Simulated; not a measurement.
# TlMnO3, a composed functional: a self-consistent calculation at fixed positions

Program: an electronic-structure code (development build), plane waves with its own PAW datasets. The cell is a known structure type with other elements put in, at an estimated volume. It was generated, and needn't be a real material.

## Input

Lengths are in Å, energies in eV and positions fractional. Keys for the starting density, mixing and convergence are left out.

```yaml
crystal:
  lattice:
    - [3.76128864, 0.0, 0.0]
    - [0.0, 3.76128864, 0.0]
    - [0.0, 0.0, 4.048831]
  atoms:
    - { symbol: Tl, position: [0.0, 0.0, 0.0] }
    - { symbol: Mn, position: [0.5, 0.5, 0.5251], spin: 4.5 }
    - { symbol: O, position: [0.5, 0.5, 0.9509] }
    - { symbol: O, position: [0.5, 0.0, 0.4742] }
    - { symbol: O, position: [0.0, 0.5, 0.4742] }
kpoints:
  mp_grid: { grid: [5, 5, 5], shift: [0, 0, 0] }
magnetization:
  spin_polarized: true
scf:
  occupations: { method: gaussian, width: 0.0496 }
hamiltonian:
  pseudopotentials: { kind: paw }
  xc: { preset: r2scan0, exx: 0.316 }
basis:
  ecutwfc: 500
```

## Result

- Free energy: -17058.7021 eV per cell, -3411.7404 eV per atom (its zero depends on the PAW datasets)
- Energy extrapolated to zero smearing: -17058.7021 eV per cell
- Valence electrons: 46
- k-points at the start of the run: 18
- Spin: collinear
- Total spin moment of the cell: about 2.4 μB

Electrons near each atom are the smooth valence density's integral over a sphere (radii in Å: Tl 1.40, Mn 1.40, O 0.95). The spheres may overlap, only waves up to 11 Å⁻¹ are summed, and the values aren't ionic charges. The spin moments are the program's own, from other spheres that don't overlap.

| Atom | Electrons | Spin moment, μB |
|---|---|---|
| Tl 1 | 11.00 | -0.21 |
| Mn 2 | 15.82 | 2.60 |
| O 3 | 5.73 | -0.09 |
| O 4 | 5.74 | -0.12 |
| O 5 | 5.74 | -0.12 |

Long-wave Fourier components of the smooth valence density, as the integral over the cell of the density times exp(-iG·r), in electrons:

| h k l | d, Å | Re | Im |
|---|---|---|---|
| 0 0 1 | 4.049 | -8.05 | 1.77 |
| 0 1 0 | 3.761 | -7.92 | 0.00 |
| 1 0 0 | 3.761 | -7.92 | 0.00 |
| 0 1 1 | 2.756 | 11.7 | -2.85 |
| 0 1 -1 | 2.756 | 11.7 | 2.85 |
| 1 0 1 | 2.756 | 11.7 | -2.85 |
| 1 0 -1 | 2.756 | 11.7 | 2.85 |
| 1 1 0 | 2.660 | 11.2 | 0.00 |
| 1 -1 0 | 2.660 | 11.2 | 0.00 |
| 1 1 1 | 2.223 | 6.78 | 3.52 |
| 1 1 -1 | 2.223 | 6.78 | -3.52 |
| 1 -1 1 | 2.223 | 6.78 | 3.52 |
| 1 -1 -1 | 2.223 | 6.78 | -3.52 |
| 0 0 2 | 2.024 | 19.5 | 1.45 |

This state isn't known to be the ground state.
